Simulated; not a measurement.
# Al2C2Mg, a composed functional: a self-consistent calculation at fixed positions

Program: an electronic-structure code (development build), plane waves with its own PAW datasets. The cell matches entry 4030910 of the Crystallography Open Database, at 0.976 times its volume per atom.

## Input

Lengths are in Å, energies in eV and positions fractional. Keys for the starting density, mixing and convergence are left out.

```yaml
crystal:
  lattice:
    - [3.350032, 0.0, 0.0]
    - [-1.675016, 2.901215, 0.0]
    - [0.0, 0.0, 5.770546]
  atoms:
    - { symbol: Al, position: [0.33333, 0.66667, 0.3773] }
    - { symbol: Al, position: [0.66667, 0.33333, 0.6227] }
    - { symbol: C, position: [0.33333, 0.66667, 0.7346] }
    - { symbol: C, position: [0.66667, 0.33333, 0.2654] }
    - { symbol: Mg, position: [0.0, 0.0, 0.0] }
kpoints:
  mp_grid: { grid: [6, 6, 3], shift: [0.0, 0.0, 0.0] }
magnetization:
  spin_polarized: false
scf:
  occupations: { method: fermi_dirac }
  lower_state_search: "off"
hamiltonian:
  pseudopotentials: { kind: paw }
  xc:
    exchange: { pbe: { weight: 1.0, kappa: 1.197, mu: 0.1889 } }
    correlation: { pbe: { weight: 1.0, beta: 0.0519 } }
basis:
  ecutwfc: 420
```

## Result

- Free energy: -3495.1178 eV per cell, -699.0236 eV per atom (its zero depends on the PAW datasets)
- Energy extrapolated to zero smearing: -3495.1178 eV per cell
- Valence electrons: 24
- k-points at the start of the run: 17
- Spin: not polarised

Electrons near each atom are the smooth valence density's integral over a sphere (radii in Å: Al 1.40, C 1.06, Mg 1.40). The spheres may overlap, only waves up to 11 Å⁻¹ are summed, and the values aren't ionic charges.

| Atom | Electrons |
|---|---|
| Al 1 | 3.18 |
| Al 2 | 3.18 |
| C 3 | 3.96 |
| C 4 | 3.96 |
| Mg 5 | 9.07 |

Long-wave Fourier components of the smooth valence density, as its integral over the cell times exp(-iG·r), in electrons:

| h k l | d, Å | Re | Im |
|---|---|---|---|
| 0 0 1 | 5.771 | 5.36 | 0.00 |
| 0 1 0 | 2.901 | 4.08 | 0.00 |
| 1 0 0 | 2.901 | 4.08 | 0.00 |
| 1 -1 0 | 2.901 | 4.08 | 0.00 |
| 0 0 2 | 2.885 | 2.26 | 0.00 |
| 0 1 1 | 2.592 | 3.71 | 0.00 |
| 0 1 -1 | 2.592 | 10.4 | 0.00 |
| 1 0 1 | 2.592 | 10.4 | 0.00 |
| 1 0 -1 | 2.592 | 3.71 | 0.00 |
| 1 -1 1 | 2.592 | 3.71 | 0.00 |
| 1 -1 -1 | 2.592 | 10.4 | 0.00 |
| 0 1 2 | 2.046 | 7.64 | 0.00 |
| 0 1 -2 | 2.046 | 6.43 | 0.00 |
| 1 0 2 | 2.046 | 6.43 | 0.00 |

This state isn't known to be the ground state.
